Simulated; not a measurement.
# Si4Re4, PBE: a self-consistent calculation at fixed positions

Program: an electronic-structure code (development build), plane waves with its own PAW datasets. The cell is a crystal's, with a point defect. It was generated, and needn't be a real material.

## Input

Lengths are in Å, energies in eV and positions fractional. Keys for the starting density, mixing and convergence are left out.

```yaml
crystal:
  lattice:
    - [4.794766, 0.002188, 0.025028]
    - [0.002188, 4.816624, -0.058422]
    - [0.025028, -0.058422, 4.850243]
  atoms:
    - { symbol: Si, position: [0.147936, 0.120905, 0.124319] }
    - { symbol: Re, position: [0.341927, 0.857354, 0.65448] }
    - { symbol: Re, position: [0.625691, 0.359845, 0.824247] }
    - { symbol: Re, position: [0.861023, 0.625119, 0.341898] }
    - { symbol: Si, position: [0.857795, 0.801193, 0.808544] }
    - { symbol: Si, position: [0.639797, 0.1665, 0.288698] }
    - { symbol: Re, position: [0.346619, 0.655078, 0.160873] }
    - { symbol: Si, position: [0.161115, 0.329173, 0.670426] }
kpoints:
  mp_grid: { grid: [4, 4, 4], shift: [0.5, 0.5, 0.5] }
magnetization:
  spin_polarized: false
scf:
  occupations: { method: fermi_dirac }
  lower_state_search: "off"
hamiltonian:
  pseudopotentials: { kind: paw }
  xc: pbe
basis:
  ecutwfc: 420
```

## Result

- Free energy: -46013.3553 eV per cell, -5751.6694 eV per atom (its zero depends on the PAW datasets)
- Energy extrapolated to zero smearing: -46013.2762 eV per cell
- Valence electrons: 76
- k-points at the start of the run: 32
- Spin: not polarised

Electrons near each atom are the smooth valence density's integral over a sphere (radii in Å: Si 1.40, Re 1.40). The spheres may overlap, only waves up to 11 Å⁻¹ are summed, and the values aren't ionic charges.

| Atom | Electrons |
|---|---|
| Si 1 | 3.73 |
| Re 2 | 14.02 |
| Re 3 | 14.08 |
| Re 4 | 14.01 |
| Si 5 | 4.02 |
| Si 6 | 3.79 |
| Re 7 | 14.15 |
| Si 8 | 3.98 |

Long-wave Fourier components of the smooth valence density, as the integral over the cell of the density times exp(-iG·r), in electrons:

| h k l | d, Å | Re | Im |
|---|---|---|---|
| 0 0 1 | 4.849 | -0.68 | 0.81 |
| 0 1 0 | 4.816 | -12.4 | 14.5 |
| 1 0 0 | 4.795 | -11.1 | -2.36 |
| 0 1 -1 | 3.459 | -14.6 | -14.1 |
| 1 0 1 | 3.427 | -5.09 | -9.44 |
| 1 1 0 | 3.400 | 10.4 | -7.86 |
| 1 -1 0 | 3.396 | -10.6 | -10.6 |
| 1 0 -1 | 3.392 | -5.79 | 8.09 |
| 0 1 1 | 3.376 | 6.30 | 1.66 |
| 1 -1 1 | 2.814 | 9.47 | 0.70 |
| 1 1 -1 | 2.796 | 6.07 | -2.97 |
| 1 1 1 | 2.771 | 14.5 | 11.3 |
| 1 -1 -1 | 2.750 | -3.48 | 7.97 |
| 0 0 2 | 2.425 | -12.3 | -1.05 |

This state isn't known to be the ground state.
